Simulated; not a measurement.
# RbHgN3O6, PBE: a self-consistent calculation at fixed positions

Program: an electronic-structure code (development build), plane waves with its own PAW datasets. The cell is a slab in vacuum. It was generated, and needn't be a real material.

## Input

Lengths are in Å, energies in eV and positions fractional. Keys for the starting density, mixing and convergence are left out.

```yaml
crystal:
  lattice:
    - [5.620484, 0.0, 0.0]
    - [0.032429, 5.534959, 0.0]
    - [0.0, 0.0, 18.690729]
  atoms:
    - { symbol: Rb, position: [0.987471, 0.009226, 0.040613] }
    - { symbol: Hg, position: [0.476755, 0.522265, 0.195341] }
    - { symbol: "N", position: [0.489185, 0.518567, 0.034563] }
    - { symbol: "N", position: [0.982714, 0.521203, 0.194957] }
    - { symbol: "N", position: [0.47383, 0.006874, 0.192327] }
    - { symbol: O, position: [0.228425, 0.50342, 0.039387] }
    - { symbol: O, position: [0.744277, 0.501319, 0.038041] }
    - { symbol: O, position: [0.965997, 0.259083, 0.192739] }
    - { symbol: O, position: [0.983, 0.7565, 0.192421] }
    - { symbol: O, position: [0.485751, 0.990592, 0.111556] }
    - { symbol: O, position: [0.472854, 0.020517, 0.273873] }
kpoints:
  mp_grid: { grid: [3, 3, 1], shift: [0.5, 0.0, 0.0] }
magnetization:
  spin_polarized: false
scf:
  occupations: { method: fermi_dirac }
  lower_state_search: "off"
hamiltonian:
  pseudopotentials: { kind: paw }
  xc: pbe
basis:
  ecutwfc: 420
```

## Result

- Free energy: -21613.2493 eV per cell, -1964.8408 eV per atom (its zero depends on the PAW datasets)
- Energy extrapolated to zero smearing: -21612.9544 eV per cell
- Valence electrons: 80
- k-points at the start of the run: 5
- Spin: not polarised

Electrons near each atom are the smooth valence density's integral over a sphere (radii in Å: Rb 1.40, Hg 1.40, N 1.02, O 0.95). The spheres may overlap, only waves up to 11 Å⁻¹ are summed, and the values aren't ionic charges.

| Atom | Electrons |
|---|---|
| Rb 1 | 7.43 |
| Hg 2 | 18.45 |
| N 3 | 4.84 |
| N 4 | 5.18 |
| N 5 | 4.63 |
| O 6 | 5.46 |
| O 7 | 5.50 |
| O 8 | 5.43 |
| O 9 | 5.68 |
| O 10 | 5.43 |
| O 11 | 5.36 |

Long-wave Fourier components of the smooth valence density, as the integral over the cell of the density times exp(-iG·r), in electrons:

| h k l | d, Å | Re | Im |
|---|---|---|---|
| 0 0 1 | 18.691 | 42.7 | -54.9 |
| 0 0 2 | 9.345 | -13.5 | -41.2 |
| 0 0 3 | 6.230 | -16.0 | 3.60 |
| 1 0 0 | 5.620 | -14.2 | -2.18 |
| 0 1 0 | 5.535 | -14.6 | 2.63 |
| 1 0 1 | 5.382 | -4.68 | 13.5 |
| 1 0 -1 | 5.382 | -0.37 | -14.0 |
| 0 1 1 | 5.307 | -8.49 | 10.3 |
| 0 1 -1 | 5.307 | -12.6 | -7.19 |
| 1 0 2 | 4.816 | 10.3 | 7.39 |
| 1 0 -2 | 4.816 | 11.7 | -3.79 |
| 0 1 2 | 4.762 | 3.06 | 9.02 |
| 0 1 -2 | 4.762 | -1.45 | -11.0 |
| 0 0 4 | 4.673 | 16.9 | 12.3 |

This state isn't known to be the ground state.
